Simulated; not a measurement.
# As4YLi, a composed functional: a self-consistent calculation at fixed positions

Program: an electronic-structure code (development build), plane waves with its own PAW datasets. The cell is a known structure type with other elements put in, at an estimated volume. It was generated, and needn't be a real material.

## Input

Lengths are in Å, energies in eV and positions fractional. Keys for the starting density, mixing and convergence are left out.

```yaml
crystal:
  lattice:
    - [4.539269, 0.0, 0.0]
    - [-2.269635, 3.931124, 0.0]
    - [0.0, 0.0, 7.225733]
  atoms:
    - { symbol: As, position: [0.6667, 0.3333, 0.22249] }
    - { symbol: As, position: [0.6666, 0.3333, 0.77751] }
    - { symbol: As, position: [0.3333, 0.6667, 0.30839] }
    - { symbol: As, position: [0.3334, 0.6667, 0.69161] }
    - { symbol: "Y", position: [0.0, 0.0, 0.0] }
    - { symbol: Li, position: [0.0, 0.0, 0.5] }
kpoints:
  mp_grid: { grid: [3, 3, 2], shift: [0, 0, 0] }
magnetization:
  spin_polarized: false
scf:
  occupations: { method: methfessel_paxton, width: 0.0262 }
hamiltonian:
  pseudopotentials: { kind: paw }
  xc: { exchange: pbesol, correlation: pbesol, exx: { coeff: 0.179 } }
basis:
  ecutwfc: 420
```

## Result

The hybrid ran on the mesh above. Its free energy and density were then corrected to a 5×5×3 mesh, by adding the change that a PBEsol run showed between the two meshes.

- Free energy: -23302.7682 eV per cell, -3883.7947 eV per atom (its zero depends on the PAW datasets)
- Valence electrons: 74
- k-points at the start of the run: 8
- Spin: not polarised

Electrons near each atom are the smooth valence density's integral over a sphere (radii in Å: As 1.40, Y 1.40, Li 1.40). The spheres may overlap, only waves up to 11 Å⁻¹ are summed, and the values aren't ionic charges.

| Atom | Electrons |
|---|---|
| As 1 | 14.00 |
| As 2 | 14.00 |
| As 3 | 13.90 |
| As 4 | 13.90 |
| Y 5 | 8.77 |
| Li 6 | 2.49 |

Long-wave Fourier components of the smooth valence density, as its integral over the cell times exp(-iG·r), in electrons:

| h k l | d, Å | Re | Im |
|---|---|---|---|
| 0 0 1 | 7.226 | 1.54 | 0.00 |
| 0 1 0 | 3.931 | -14.5 | -0.13 |
| 1 0 0 | 3.931 | -14.5 | 0.13 |
| 1 -1 0 | 3.931 | -14.5 | -0.13 |
| 0 0 2 | 3.613 | -29.4 | 0.00 |
| 0 1 1 | 3.453 | 6.07 | -9.98 |
| 0 1 -1 | 3.453 | 6.07 | -9.98 |
| 1 0 1 | 3.453 | 6.07 | 9.96 |
| 1 0 -1 | 3.453 | 6.07 | 9.99 |
| 1 -1 1 | 3.453 | 6.07 | -9.96 |
| 1 -1 -1 | 3.453 | 6.07 | -9.99 |
| 0 1 2 | 2.660 | 21.6 | 3.14 |
| 0 1 -2 | 2.660 | 21.6 | 3.14 |
| 1 0 2 | 2.660 | 21.6 | -3.14 |

This state isn't known to be the ground state.
